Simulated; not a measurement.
# MgBr2, PBEsol with spin-orbit coupling: a self-consistent calculation at fixed positions

Program: an electronic-structure code (development build), plane waves with its own PAW datasets. The cell is strained, with displaced atoms. It was generated, and needn't be a real material.

## Input

Lengths are in Å, energies in eV and positions fractional. Keys for the starting density, mixing and convergence are left out.

```yaml
crystal:
  lattice:
    - [3.845558, -0.06974, -0.024728]
    - [-1.983176, 3.360106, -0.033942]
    - [-0.04063, -0.087852, 6.124354]
  atoms:
    - { symbol: Mg, position: [0.975285, 0.991439, 0.997979] }
    - { symbol: Br, position: [0.343687, 0.677084, 0.259585] }
    - { symbol: Br, position: [0.647132, 0.359196, 0.752035] }
kpoints:
  mp_grid: { grid: [6, 5, 3], shift: [0.5, 0.0, 0.5] }
magnetization:
  noncollinear: true
  spin_orbit: true
scf:
  occupations: { method: fermi_dirac }
hamiltonian:
  pseudopotentials: { kind: paw_fr }
  xc: pbesol
basis:
  ecutwfc: 420
```

## Result

- Free energy: -7390.1681 eV per cell, -2463.3894 eV per atom (its zero depends on the PAW datasets)
- Energy extrapolated to zero smearing: -7390.1681 eV per cell
- Valence electrons: 24
- k-points at the start of the run: 45
- Spin: spinor wavefunctions, with every site's spin moment under 0.01 μB

Electrons near each atom are the smooth valence density's integral over a sphere (radii in Å: Mg 1.40, Br 1.40). The spheres may overlap, only waves up to 11 Å⁻¹ are summed, and the values aren't ionic charges.

| Atom | Electrons |
|---|---|
| Mg 1 | 8.88 |
| Br 2 | 6.10 |
| Br 3 | 6.12 |

Long-wave Fourier components of the smooth valence density, as its integral over the cell times exp(-iG·r), in electrons:

| h k l | d, Å | Re | Im |
|---|---|---|---|
| 0 0 1 | 6.122 | 8.54 | 0.10 |
| 1 -1 0 | 3.381 | 4.78 | 0.37 |
| 0 1 0 | 3.323 | 3.63 | 0.83 |
| 1 0 0 | 3.276 | 3.34 | 1.03 |
| 0 0 2 | 3.061 | 1.19 | 0.62 |
| 1 -1 1 | 2.963 | 12.2 | 1.35 |
| 1 -1 -1 | 2.957 | 1.88 | -0.31 |
| 0 1 -1 | 2.956 | 2.34 | 0.67 |
| 1 0 -1 | 2.920 | 11.3 | 1.28 |
| 0 1 1 | 2.886 | 11.3 | -0.21 |
| 1 0 1 | 2.857 | 2.58 | 1.20 |
| 0 1 -2 | 2.284 | 7.75 | 0.12 |
| 1 -1 2 | 2.272 | 7.15 | 0.87 |
| 1 -1 -2 | 2.267 | 7.14 | 0.68 |

This state isn't known to be the ground state.
